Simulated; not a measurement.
# Ge2ZrS2, r2SCAN: a self-consistent calculation at fixed positions

Program: an electronic-structure code (development build), plane waves with its own PAW datasets. The cell is a crystal's, with a point defect. It was generated, and needn't be a real material.

## Input

Lengths are in Å, energies in eV and positions fractional. Keys for the starting density, mixing and convergence are left out.

```yaml
crystal:
  lattice:
    - [3.567023, -0.012323, -0.034013]
    - [-0.012323, 3.562205, -0.047738]
    - [-0.075376, -0.10579, 7.97086]
  atoms:
    - { symbol: Ge, position: [0.986158, 0.936926, 0.977342] }
    - { symbol: Ge, position: [0.482291, 0.46391, 0.018406] }
    - { symbol: Zr, position: [0.534663, 0.012549, 0.747433] }
    - { symbol: S, position: [0.979789, 0.556931, 0.606902] }
    - { symbol: S, position: [0.505779, 0.023741, 0.36677] }
kpoints:
  mp_grid: { grid: [5, 5, 3], shift: [0.0, 0.5, 0.0] }
magnetization:
  spin_polarized: false
scf:
  occupations: { method: fermi_dirac }
  lower_state_search: "off"
hamiltonian:
  pseudopotentials: { kind: paw }
  xc: r2scan
basis:
  ecutwfc: 500
```

## Result

- Free energy: -14612.2161 eV per cell, -2922.4432 eV per atom (its zero depends on the PAW datasets)
- Energy extrapolated to zero smearing: -14612.1447 eV per cell
- Valence electrons: 52
- k-points at the start of the run: 38
- Spin: not polarised

Electrons near each atom are the smooth valence density's integral over a sphere (radii in Å: Ge 1.40, Zr 1.40, S 1.32). The spheres may overlap, only waves up to 11 Å⁻¹ are summed, and the values aren't ionic charges.

| Atom | Electrons |
|---|---|
| Ge 1 | 13.32 |
| Ge 2 | 13.11 |
| Zr 3 | 10.18 |
| S 4 | 5.29 |
| S 5 | 4.89 |

Long-wave Fourier components of the smooth valence density, as its integral over the cell times exp(-iG·r), in electrons:

| h k l | d, Å | Re | Im |
|---|---|---|---|
| 0 0 1 | 7.968 | 18.0 | 10.3 |
| 0 0 2 | 3.984 | 14.0 | 0.62 |
| 1 0 0 | 3.567 | -6.74 | 1.84 |
| 0 1 0 | 3.561 | 6.59 | 1.89 |
| 0 1 -1 | 3.284 | 0.95 | -3.97 |
| 1 0 -1 | 3.279 | 1.55 | -0.92 |
| 1 0 1 | 3.232 | -2.13 | -0.31 |
| 0 1 1 | 3.219 | -1.63 | 6.12 |
| 0 1 -2 | 2.691 | -5.92 | -6.29 |
| 1 0 -2 | 2.683 | 5.70 | -2.01 |
| 0 0 3 | 2.656 | 19.3 | -3.52 |
| 1 0 2 | 2.632 | 5.02 | -0.49 |
| 0 1 2 | 2.620 | -6.46 | 9.78 |
| 1 -1 0 | 2.529 | 8.90 | -4.03 |

This state isn't known to be the ground state.
